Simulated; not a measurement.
# CoF3, r2SCAN +U: a self-consistent calculation at fixed positions

Program: an electronic-structure code (development build), plane waves with its own PAW datasets. The cell is a known structure type with other elements put in, at an estimated volume. It was generated, and needn't be a real material.

## Input

Lengths are in Å, energies in eV and positions fractional. Keys for the starting density, mixing and convergence are left out.

```yaml
crystal:
  lattice:
    - [3.81935901, 0.0, 0.0]
    - [0.0, 3.81935901, 0.0]
    - [0.0, 0.0, 3.81935901]
  atoms:
    - { symbol: Co, position: [0.0, 0.0, 0.0], spin: 4.0 }
    - { symbol: F, position: [0.5, 0.0, 0.0] }
    - { symbol: F, position: [0.0, 0.5, 0.0] }
    - { symbol: F, position: [0.0, 0.0, 0.5] }
kpoints:
  mp_grid: { grid: [5, 5, 5], shift: [0.5, 0.5, 0.5] }
magnetization:
  spin_polarized: true
scf:
  occupations: { method: fermi_dirac, width: 0.0111 }
hamiltonian:
  pseudopotentials: { kind: paw }
  xc: r2scan
  hubbard:
    projectors: all-electron-ortho-atomic
    sites: [{ species: Co, l: d, u_eff: 4.87 }]
basis:
  ecutwfc: 500
```

## Result

- Free energy: -7558.9456 eV per cell, -1889.7364 eV per atom (its zero depends on the PAW datasets)
- Energy extrapolated to zero smearing: -7558.9456 eV per cell
- Valence electrons: 38
- k-points at the start of the run: 63 (the crystal's symmetry wasn't imposed)
- Spin: collinear
- Total spin moment of the cell: about 4.0 μB

Electrons near each atom are the smooth valence density's integral over a sphere (radii in Å: Co 1.39, F 0.96). The spheres may overlap, only waves up to 11 Å⁻¹ are summed, and the values aren't ionic charges. The spin moments are the program's own, from other spheres that don't overlap.

| Atom | Electrons | Spin moment, μB |
|---|---|---|
| Co 1 | 16.90 | 3.29 |
| F 2 | 6.77 | 0.17 |
| F 3 | 6.78 | 0.14 |
| F 4 | 6.77 | 0.17 |

Eigenvalues of the Hubbard occupation matrices (spin up; spin down):

- Co 1 3d: 0.99 0.99 0.99 0.99 1.00; 0.09 0.10 0.18 0.20 1.00

Long-wave Fourier components of the smooth valence density, as the integral over the cell of the density times exp(-iG·r), in electrons:

| h k l | d, Å | Re | Im |
|---|---|---|---|
| 0 0 1 | 3.819 | 19.4 | 0.00 |
| 0 1 0 | 3.819 | 19.3 | 0.00 |
| 1 0 0 | 3.819 | 19.4 | 0.00 |
| 0 1 1 | 2.701 | 6.27 | 0.00 |
| 0 1 -1 | 2.701 | 6.27 | 0.00 |
| 1 0 1 | 2.701 | 6.39 | 0.00 |
| 1 0 -1 | 2.701 | 6.22 | 0.00 |
| 1 1 0 | 2.701 | 6.27 | 0.00 |
| 1 -1 0 | 2.701 | 6.27 | 0.00 |
| 1 1 1 | 2.205 | -3.04 | 0.00 |
| 1 1 -1 | 2.205 | -3.14 | 0.00 |
| 1 -1 1 | 2.205 | -3.04 | 0.00 |
| 1 -1 -1 | 2.205 | -3.14 | 0.00 |
| 0 0 2 | 1.910 | 20.6 | 0.00 |

This state isn't known to be the ground state.
